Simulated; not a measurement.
# Pd2V2Si2, r2SCAN: a self-consistent calculation at fixed positions

Program: an electronic-structure code (development build), plane waves with its own PAW datasets. The cell is a known structure type with other elements put in, then strained and with its atoms displaced. It was generated, and needn't be a real material.

## Input

Lengths are in Å, energies in eV and positions fractional. Keys for the starting density, mixing and convergence are left out.

```yaml
crystal:
  lattice:
    - [3.162266, 0.026955, -0.004657]
    - [0.026955, 3.148369, 0.018465]
    - [-0.011743, 0.046557, 7.82939]
  atoms:
    - { symbol: Pd, position: [0.775451, 0.681965, 0.703199], spin: 1.0 }
    - { symbol: Pd, position: [0.253167, 0.253252, 0.237905], spin: 1.0 }
    - { symbol: V, position: [0.180694, 0.253826, 0.942362], spin: 2.0 }
    - { symbol: V, position: [0.687934, 0.747995, 0.073094], spin: 2.0 }
    - { symbol: Si, position: [0.682852, 0.697778, 0.403669] }
    - { symbol: Si, position: [0.259448, 0.145616, 0.590198] }
kpoints:
  mp_grid: { grid: [6, 6, 3], shift: [0.5, 0.5, 0.0] }
magnetization:
  spin_polarized: true
scf:
  occupations: { method: fermi_dirac, width: 0.0126 }
hamiltonian:
  pseudopotentials: { kind: paw }
  xc: r2scan
basis:
  ecutwfc: 500
```

## Result

- Free energy: -21082.9772 eV per cell, -3513.8295 eV per atom (its zero depends on the PAW datasets)
- Energy extrapolated to zero smearing: -21082.9770 eV per cell
- Valence electrons: 70
- k-points at the start of the run: 54
- Spin: collinear
- Total spin moment of the cell: about 0.9 μB

Electrons near each atom are the smooth valence density's integral over a sphere (radii in Å: Pd 1.40, V 1.40, Si 1.40). The spheres may overlap, only waves up to 11 Å⁻¹ are summed, and the values aren't ionic charges. The spin moments are the program's own, from other spheres that don't overlap.

| Atom | Electrons | Spin moment, μB |
|---|---|---|
| Pd 1 | 17.88 | 0.01 |
| Pd 2 | 17.92 | 0.06 |
| V 3 | 12.66 | 0.62 |
| V 4 | 12.77 | 0.02 |
| Si 5 | 3.82 | 0.01 |
| Si 6 | 3.95 | 0.00 |

Long-wave Fourier components of the smooth valence density, as its integral over the cell times exp(-iG·r), in electrons:

| h k l | d, Å | Re | Im |
|---|---|---|---|
| 0 0 1 | 7.829 | 13.0 | -1.86 |
| 0 0 2 | 3.914 | -10.2 | -11.0 |
| 1 0 0 | 3.162 | 1.43 | -0.09 |
| 0 1 0 | 3.148 | -5.22 | -0.85 |
| 1 0 -1 | 2.935 | 15.5 | -9.01 |
| 0 1 1 | 2.933 | -13.1 | -8.11 |
| 1 0 1 | 2.929 | -14.9 | 0.61 |
| 0 1 -1 | 2.909 | 14.6 | -0.52 |
| 0 0 3 | 2.610 | 10.9 | 2.83 |
| 0 1 2 | 2.467 | 16.4 | 3.04 |
| 1 0 -2 | 2.463 | -13.0 | -2.38 |
| 1 0 2 | 2.456 | 11.9 | 3.81 |
| 0 1 -2 | 2.439 | -9.49 | -0.59 |
| 1 1 0 | 2.250 | -29.2 | -7.33 |

This state isn't known to be the ground state.
